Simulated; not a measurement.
# MgK2H4, Hartree-Fock: a self-consistent calculation at fixed positions

Program: an electronic-structure code (development build), plane waves with its own PAW datasets. The cell is strained, with displaced atoms. It was generated, and needn't be a real material.

## Input

Lengths are in Å, energies in eV and positions fractional. Keys for the starting density, mixing and convergence are left out.

```yaml
crystal:
  lattice:
    - [0.066118, 3.98469, 0.026942]
    - [4.011534, 0.066118, -0.006902]
    - [2.050447, 1.980039, -6.659434]
  atoms:
    - { symbol: Mg, position: [0.997017, 0.005376, 0.998141] }
    - { symbol: K, position: [0.34727, 0.348315, 0.299212] }
    - { symbol: K, position: [0.652659, 0.633964, 0.706593] }
    - { symbol: H, position: [0.140389, 0.152666, 0.704565] }
    - { symbol: H, position: [0.852126, 0.843667, 0.291921] }
    - { symbol: H, position: [0.493447, 0.007183, 0.994997] }
    - { symbol: H, position: [0.999673, 0.505434, 0.991824] }
kpoints:
  mp_grid: { grid: [3, 3, 2], shift: [0, 0, 0] }
magnetization:
  spin_polarized: false
scf:
  occupations: { method: fermi_dirac }
hamiltonian:
  pseudopotentials: { kind: paw }
  xc: hf
basis:
  ecutwfc: 420
```

## Result

The hybrid ran on the mesh above. Its free energy and density were then corrected to a 5×5×3 mesh, by adding the change that a PBE run showed between the two meshes.

- Free energy: -5021.2812 eV per cell, -717.3259 eV per atom (its zero depends on the PAW datasets)
- Valence electrons: 32
- k-points at the start of the run: 10
- Spin: not polarised

Electrons near each atom are the smooth valence density's integral over a sphere (radii in Å: Mg 1.40, K 1.40, H 0.66). The spheres may overlap, only waves up to 11 Å⁻¹ are summed, and the values aren't ionic charges.

| Atom | Electrons |
|---|---|
| Mg 1 | 8.99 |
| K 2 | 7.84 |
| K 3 | 7.84 |
| H 4 | 0.68 |
| H 5 | 0.67 |
| H 6 | 0.70 |
| H 7 | 0.70 |

Long-wave Fourier components of the smooth valence density, as its integral over the cell times exp(-iG·r), in electrons:

| h k l | d, Å | Re | Im |
|---|---|---|---|
| 0 0 1 | 6.669 | 6.17 | 0.28 |
| 0 1 1 | 3.844 | 2.13 | -0.43 |
| 0 1 0 | 3.836 | 1.33 | -0.68 |
| 1 0 0 | 3.831 | 2.03 | 0.13 |
| 1 0 1 | 3.802 | 1.43 | 0.39 |
| 0 0 2 | 3.334 | -1.69 | 0.61 |
| 1 0 -1 | 2.987 | 15.0 | 0.15 |
| 0 1 2 | 2.983 | 15.0 | 0.01 |
| 0 1 -1 | 2.972 | 14.6 | 0.37 |
| 1 0 2 | 2.947 | 14.6 | -0.12 |
| 1 1 1 | 2.874 | 16.7 | 0.38 |
| 1 -1 0 | 2.780 | 16.2 | -0.24 |
| 1 1 0 | 2.646 | 2.09 | -0.24 |
| 1 1 2 | 2.632 | 2.11 | -0.12 |

This state isn't known to be the ground state.
